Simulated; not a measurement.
# CdMg2Li2Ge2, r2SCAN: a self-consistent calculation at fixed positions

Program: an electronic-structure code (development build), plane waves with its own PAW datasets. The cell is a known structure type with other elements put in, then strained and with its atoms displaced. It was generated, and needn't be a real material.

## Input

Lengths are in Å, energies in eV and positions fractional. Keys for the starting density, mixing and convergence are left out.

```yaml
crystal:
  lattice:
    - [4.45651, 0.061512, -0.028739]
    - [-2.174984, 3.607731, -0.043271]
    - [-0.089869, -2.551537, 8.106897]
  atoms:
    - { symbol: Cd, position: [0.983581, 0.986796, 0.988212] }
    - { symbol: Mg, position: [0.866202, 0.737756, 0.598901] }
    - { symbol: Mg, position: [0.137586, 0.264557, 0.400201] }
    - { symbol: Li, position: [0.43572, 0.869833, 0.299203] }
    - { symbol: Li, position: [0.569489, 0.15862, 0.721257] }
    - { symbol: Ge, position: [0.757025, 0.515319, 0.270743] }
    - { symbol: Ge, position: [0.231559, 0.487305, 0.734562] }
kpoints:
  mp_grid: { grid: [5, 5, 3], shift: [0.5, 0.5, 0.0] }
magnetization:
  spin_polarized: false
scf:
  occupations: { method: gaussian, width: 0.1787 }
  lower_state_search: "off"
hamiltonian:
  pseudopotentials: { kind: paw }
  xc: r2scan
basis:
  ecutwfc: 500
```

## Result

- Free energy: -21137.4194 eV per cell, -3019.6313 eV per atom (its zero depends on the PAW datasets)
- Energy extrapolated to zero smearing: -21137.4034 eV per cell
- Valence electrons: 74
- k-points at the start of the run: 38
- Spin: not polarised

Electrons near each atom are the smooth valence density's integral over a sphere (radii in Å: Cd 1.40, Mg 1.40, Li 1.40, Ge 1.40). The spheres may overlap, only waves up to 11 Å⁻¹ are summed, and the values aren't ionic charges.

| Atom | Electrons |
|---|---|
| Cd 1 | 18.51 |
| Mg 2 | 9.12 |
| Mg 3 | 9.13 |
| Li 4 | 3.02 |
| Li 5 | 3.01 |
| Ge 6 | 13.06 |
| Ge 7 | 13.06 |

Long-wave Fourier components of the smooth valence density, as its integral over the cell times exp(-iG·r), in electrons:

| h k l | d, Å | Re | Im |
|---|---|---|---|
| 0 0 1 | 8.065 | -0.79 | 1.47 |
| 0 0 2 | 4.032 | -5.17 | 3.60 |
| 1 0 0 | 3.784 | 23.4 | 1.59 |
| 1 -1 0 | 3.705 | 22.5 | -0.01 |
| 1 0 -1 | 3.696 | -5.49 | -0.57 |
| 0 1 -1 | 3.612 | 21.8 | 0.14 |
| 1 -1 1 | 3.589 | -5.91 | 0.86 |
| 0 1 0 | 3.453 | -5.14 | 1.18 |
| 1 0 1 | 3.207 | 18.7 | 3.05 |
| 1 -1 -1 | 3.180 | 18.6 | 0.44 |
| 0 1 -2 | 3.160 | 19.0 | -0.25 |
| 1 0 -2 | 3.052 | 11.6 | -0.03 |
| 1 -1 2 | 2.973 | 13.0 | 2.18 |
| 0 1 1 | 2.864 | 11.8 | 1.65 |

This state isn't known to be the ground state.
